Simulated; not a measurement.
# Sr4Cr2N6, a composed functional: a self-consistent calculation at fixed positions

Program: an electronic-structure code (development build), plane waves with its own PAW datasets. The cell is disordered. It was generated, and needn't be a real material.

## Input

Lengths are in Å, energies in eV and positions fractional. Keys for the starting density, mixing and convergence are left out.

```yaml
crystal:
  lattice:
    - [6.391171, -0.457282, -1.037051]
    - [0.305871, 5.136689, -0.565912]
    - [0.313338, 1.086767, 5.716706]
  atoms:
    - { symbol: Sr, position: [0.783966, 0.124666, 0.318653] }
    - { symbol: Sr, position: [0.471291, 0.706919, 0.514528] }
    - { symbol: Sr, position: [0.977188, 0.574979, 0.606532] }
    - { symbol: Sr, position: [0.099641, 0.758899, 0.103013] }
    - { symbol: Cr, position: [0.682937, 0.02815, 0.843479] }
    - { symbol: Cr, position: [0.476559, 0.464592, 0.980386] }
    - { symbol: "N", position: [0.252183, 0.957765, 0.758826] }
    - { symbol: "N", position: [0.934498, 0.276462, 0.956701] }
    - { symbol: "N", position: [0.503404, 0.229344, 0.551914] }
    - { symbol: "N", position: [0.996427, 0.087476, 0.709767] }
    - { symbol: "N", position: [0.146316, 0.979009, 0.468007] }
    - { symbol: "N", position: [0.241292, 0.292887, 0.466938] }
kpoints:
  mp_grid: { grid: [3, 4, 3], shift: [0.5, 0.0, 0.0] }
magnetization:
  spin_polarized: false
scf:
  occupations: { method: fermi_dirac, width: 0.0102 }
  lower_state_search: "off"
hamiltonian:
  pseudopotentials: { kind: paw }
  xc: { exchange: { rpbe: 0.67, b88: 0.33 }, correlation: pbesol }
basis:
  ecutwfc: 420
```

## Result

- Free energy: -23318.0084 eV per cell, -1943.1674 eV per atom (its zero depends on the PAW datasets)
- Energy extrapolated to zero smearing: -23318.0061 eV per cell
- Valence electrons: 98
- k-points at the start of the run: 19
- Spin: not polarised

Electrons near each atom are the smooth valence density's integral over a sphere (radii in Å: Sr 1.40, Cr 1.40, N 1.02). The spheres may overlap, only waves up to 11 Å⁻¹ are summed, and the values aren't ionic charges.

| Atom | Electrons |
|---|---|
| Sr 1 | 8.34 |
| Sr 2 | 8.33 |
| Sr 3 | 8.29 |
| Sr 4 | 8.22 |
| Cr 5 | 13.27 |
| Cr 6 | 12.86 |
| N 7 | 4.61 |
| N 8 | 4.62 |
| N 9 | 4.68 |
| N 10 | 4.67 |
| N 11 | 4.78 |
| N 12 | 4.60 |

Long-wave Fourier components of the smooth valence density, as its integral over the cell times exp(-iG·r), in electrons:

| h k l | d, Å | Re | Im |
|---|---|---|---|
| 1 0 0 | 6.446 | -2.24 | 1.90 |
| 0 0 1 | 5.768 | -1.19 | 15.3 |
| 0 1 0 | 5.159 | 8.13 | -5.77 |
| 1 0 -1 | 4.574 | -1.37 | 10.7 |
| 1 0 1 | 4.067 | -7.99 | 4.24 |
| 1 1 0 | 4.058 | 17.7 | 11.5 |
| 0 1 1 | 4.013 | -2.99 | 5.33 |
| 1 -1 0 | 3.998 | -1.28 | 6.61 |
| 0 1 -1 | 3.697 | -6.72 | -7.32 |
| 1 -1 -1 | 3.519 | 3.91 | 4.92 |
| 1 1 -1 | 3.334 | 11.0 | 14.9 |
| 1 1 1 | 3.304 | 12.1 | 3.66 |
| 2 0 0 | 3.223 | 11.0 | -5.20 |
| 1 -1 1 | 3.094 | -1.32 | 1.47 |

This state isn't known to be the ground state.
